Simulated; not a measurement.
# Mn4Ti4O12, a composed functional: a self-consistent calculation at fixed positions

Program: an electronic-structure code (development build), plane waves with its own PAW datasets. The cell is strained, with displaced atoms. It was generated, and needn't be a real material.

## Input

Lengths are in Å, energies in eV and positions fractional. Keys for the starting density, mixing and convergence are left out.

```yaml
crystal:
  lattice:
    - [5.315798, 3.091084, -4.78473]
    - [-2.647869, 4.56304, -0.035031]
    - [2.763667, 1.550395, 4.90192]
  atoms:
    - { symbol: Mn, position: [0.143817, 0.488485, 0.23012] }
    - { symbol: Mn, position: [0.648261, 0.010867, 0.729201] }
    - { symbol: Mn, position: [0.360514, 0.012293, 0.277104] }
    - { symbol: Mn, position: [0.857371, 0.494756, 0.806795] }
    - { symbol: Ti, position: [0.36411, 0.488538, 0.785347] }
    - { symbol: Ti, position: [0.843173, 0.992949, 0.275574] }
    - { symbol: Ti, position: [0.147458, 0.011825, 0.702646] }
    - { symbol: Ti, position: [0.631477, 0.517336, 0.211654] }
    - { symbol: O, position: [0.421113, 0.384312, 0.154661] }
    - { symbol: O, position: [0.914943, 0.876987, 0.659552] }
    - { symbol: O, position: [0.249182, 0.798979, 0.97648] }
    - { symbol: O, position: [0.728898, 0.312912, 0.485818] }
    - { symbol: O, position: [0.116017, 0.29609, 0.854808] }
    - { symbol: O, position: [0.61688, 0.802132, 0.356247] }
    - { symbol: O, position: [0.103567, 0.114229, 0.341952] }
    - { symbol: O, position: [0.576481, 0.63568, 0.866478] }
    - { symbol: O, position: [0.273322, 0.698933, 0.528868] }
    - { symbol: O, position: [0.757795, 0.182668, 0.015717] }
    - { symbol: O, position: [0.396878, 0.17676, 0.664554] }
    - { symbol: O, position: [0.883531, 0.688912, 0.180531] }
kpoints:
  mp_grid: { grid: [3, 4, 3], shift: [0.0, 0.5, 0.0] }
magnetization:
  spin_polarized: false
scf:
  occupations: { method: cold, width: 0.0435 }
  lower_state_search: "off"
hamiltonian:
  pseudopotentials: { kind: paw }
  xc: { exchange: r2scan, correlation: pbe }
basis:
  ecutwfc: 500
```

## Result

- Free energy: -32461.4038 eV per cell, -1623.0702 eV per atom (its zero depends on the PAW datasets)
- Energy extrapolated to zero smearing: -32461.4037 eV per cell
- Valence electrons: 180
- k-points at the start of the run: 18
- Spin: not polarised

Electrons near each atom are the smooth valence density's integral over a sphere (radii in Å: Mn 1.40, Ti 1.40, O 0.95). The spheres may overlap, only waves up to 11 Å⁻¹ are summed, and the values aren't ionic charges.

| Atom | Electrons |
|---|---|
| Mn 1 | 13.94 |
| Mn 2 | 14.14 |
| Mn 3 | 14.02 |
| Mn 4 | 13.91 |
| Ti 5 | 11.74 |
| Ti 6 | 11.69 |
| Ti 7 | 11.64 |
| Ti 8 | 12.13 |
| O 9 | 5.77 |
| O 10 | 5.67 |
| O 11 | 5.65 |
| O 12 | 5.65 |
| O 13 | 5.76 |
| O 14 | 5.80 |
| O 15 | 5.67 |
| O 16 | 5.74 |
| O 17 | 5.69 |
| O 18 | 5.73 |
| O 19 | 5.77 |
| O 20 | 5.79 |

Long-wave Fourier components of the smooth valence density, as its integral over the cell times exp(-iG·r), in electrons:

| h k l | d, Å | Re | Im |
|---|---|---|---|
| 1 0 0 | 7.762 | -4.07 | 0.30 |
| 0 0 1 | 5.814 | 2.65 | -0.71 |
| 0 1 0 | 5.275 | 1.03 | -1.94 |
| 1 0 -1 | 4.861 | 5.36 | 2.57 |
| 1 0 1 | 4.470 | -4.27 | 2.77 |
| 1 1 0 | 4.370 | -3.18 | -0.20 |
| 1 -1 0 | 4.356 | 3.06 | 0.79 |
| 0 1 -1 | 3.933 | -25.7 | -2.76 |
| 0 1 1 | 3.882 | -17.9 | 1.35 |
| 2 0 0 | 3.881 | -25.7 | 0.03 |
| 1 1 -1 | 3.599 | 0.03 | -5.13 |
| 1 -1 -1 | 3.551 | -0.57 | 5.16 |
| 1 -1 1 | 3.424 | -0.45 | -1.50 |
| 1 1 1 | 3.397 | -0.44 | 2.37 |

This state isn't known to be the ground state.
